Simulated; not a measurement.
# Si4As4Ta4, r2SCAN: a self-consistent calculation at fixed positions

Program: an electronic-structure code (development build), plane waves with its own PAW datasets. The cell is strained, with displaced atoms. It was generated, and needn't be a real material.

## Input

Lengths are in Å, energies in eV and positions fractional. Keys for the starting density, mixing and convergence are left out.

```yaml
crystal:
  lattice:
    - [6.894589, -0.001663, -0.098507]
    - [-0.000832, 3.490612, 0.047162]
    - [3.336696, 0.105072, 7.621873]
  atoms:
    - { symbol: Si, position: [0.988566, 0.9892, 0.00273] }
    - { symbol: Si, position: [0.500981, 0.989342, 0.993021] }
    - { symbol: Si, position: [0.259148, 0.48426, 0.984737] }
    - { symbol: Si, position: [0.744336, 0.481582, 0.999952] }
    - { symbol: As, position: [0.448812, 0.972656, 0.603165] }
    - { symbol: As, position: [0.951755, 0.998299, 0.613468] }
    - { symbol: As, position: [0.298993, 0.517506, 0.395078] }
    - { symbol: As, position: [0.823988, 0.497321, 0.38417] }
    - { symbol: Ta, position: [0.116513, 0.998154, 0.251645] }
    - { symbol: Ta, position: [0.613754, 0.992818, 0.26081] }
    - { symbol: Ta, position: [0.114357, 0.506818, 0.753523] }
    - { symbol: Ta, position: [0.629539, 0.489023, 0.739797] }
kpoints:
  mp_grid: { grid: [3, 5, 3], shift: [0.5, 0.0, 0.5] }
magnetization:
  spin_polarized: false
scf:
  occupations: { method: fermi_dirac }
  lower_state_search: "off"
hamiltonian:
  pseudopotentials: { kind: paw }
  xc: r2scan
basis:
  ecutwfc: 500
```

## Result

- Free energy: -61797.5217 eV per cell, -5149.7935 eV per atom (its zero depends on the PAW datasets)
- Energy extrapolated to zero smearing: -61797.4694 eV per cell
- Valence electrons: 128
- k-points at the start of the run: 23
- Spin: not polarised

Electrons near each atom are the smooth valence density's integral over a sphere (radii in Å: Si 1.40, As 1.40, Ta 1.40). The spheres may overlap, only waves up to 11 Å⁻¹ are summed, and the values aren't ionic charges.

| Atom | Electrons |
|---|---|
| Si 1 | 3.98 |
| Si 2 | 3.96 |
| Si 3 | 3.95 |
| Si 4 | 4.00 |
| As 5 | 14.40 |
| As 6 | 14.44 |
| As 7 | 14.40 |
| As 8 | 14.45 |
| Ta 9 | 11.47 |
| Ta 10 | 11.43 |
| Ta 11 | 11.55 |
| Ta 12 | 11.49 |

Long-wave Fourier components of the smooth valence density, as its integral over the cell times exp(-iG·r), in electrons:

| h k l | d, Å | Re | Im |
|---|---|---|---|
| 0 0 1 | 7.667 | -31.3 | 0.14 |
| 1 0 0 | 6.355 | 2.36 | -0.18 |
| 1 0 1 | 6.220 | -0.47 | 0.49 |
| 1 0 -1 | 4.163 | 0.47 | 0.81 |
| 1 0 2 | 4.050 | -1.36 | -0.82 |
| 0 0 2 | 3.833 | -17.0 | 1.19 |
| 0 1 0 | 3.490 | -0.09 | 3.13 |
| 2 0 1 | 3.446 | -0.15 | -0.75 |
| 0 1 1 | 3.209 | -0.34 | -4.48 |
| 2 0 0 | 3.178 | 4.51 | -1.19 |
| 0 1 -1 | 3.144 | -0.37 | -0.65 |
| 2 0 2 | 3.110 | -3.33 | 1.83 |
| 1 -1 0 | 3.073 | -3.89 | 1.53 |
| 1 1 1 | 3.058 | -0.18 | 2.75 |

This state isn't known to be the ground state.
